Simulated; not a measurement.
# Cd2TbSi2, RPBE: a self-consistent calculation at fixed positions

Program: an electronic-structure code (development build), plane waves with its own PAW datasets. The cell is a known structure type with other elements put in, then strained and with its atoms displaced. It was generated, and needn't be a real material.

## Input

Lengths are in Å, energies in eV and positions fractional. Keys for the starting density, mixing and convergence are left out.

```yaml
crystal:
  lattice:
    - [-0.010429, 4.456813, 0.005475]
    - [4.429835, -0.010429, -0.008176]
    - [2.219119, 2.216886, -5.140386]
  atoms:
    - { symbol: Cd, position: [0.808949, 0.227284, 0.468947] }
    - { symbol: Cd, position: [0.262522, 0.862581, 0.422066] }
    - { symbol: Tb, position: [0.038838, 0.987484, 0.952881] }
    - { symbol: Si, position: [0.364011, 0.334093, 0.273151] }
    - { symbol: Si, position: [0.645468, 0.627253, 0.768022] }
kpoints:
  mp_grid: { grid: [5, 5, 4], shift: [0.0, 0.0, 0.5] }
magnetization:
  spin_polarized: false
scf:
  occupations: { method: fermi_dirac }
  lower_state_search: "off"
hamiltonian:
  pseudopotentials: { kind: paw }
  xc: rpbe
basis:
  ecutwfc: 420
```

## Result

- Free energy: -27749.2604 eV per cell, -5549.8521 eV per atom (its zero depends on the PAW datasets)
- Energy extrapolated to zero smearing: -27748.8381 eV per cell
- Valence electrons: 67
- k-points at the start of the run: 50
- Spin: not polarised

Electrons near each atom are the smooth valence density's integral over a sphere (radii in Å: Cd 1.40, Tb 1.40, Si 1.40). The spheres may overlap, only waves up to 11 Å⁻¹ are summed, and the values aren't ionic charges.

| Atom | Electrons |
|---|---|
| Cd 1 | 19.18 |
| Cd 2 | 19.38 |
| Tb 3 | 16.84 |
| Si 4 | 4.55 |
| Si 5 | 3.27 |

Long-wave Fourier components of the smooth valence density, as its integral over the cell times exp(-iG·r), in electrons:

| h k l | d, Å | Re | Im |
|---|---|---|---|
| 0 0 1 | 5.139 | -17.2 | -6.81 |
| 1 0 0 | 4.093 | 15.6 | -4.37 |
| 1 0 1 | 4.085 | 1.88 | 0.15 |
| 0 1 1 | 4.074 | 1.19 | 4.72 |
| 0 1 0 | 4.063 | 24.1 | -2.86 |
| 1 -1 0 | 3.149 | -9.43 | -5.57 |
| 1 1 1 | 3.135 | -12.8 | 6.04 |
| 1 0 -1 | 2.719 | 10.6 | -5.48 |
| 0 1 2 | 2.715 | 12.4 | 7.82 |
| 1 0 2 | 2.713 | 20.6 | 8.18 |
| 0 1 -1 | 2.705 | 0.81 | 5.99 |
| 1 -1 -1 | 2.690 | 30.4 | -12.5 |
| 1 -1 1 | 2.680 | 27.6 | 6.96 |
| 1 1 2 | 2.677 | 34.2 | 8.63 |

This state isn't known to be the ground state.
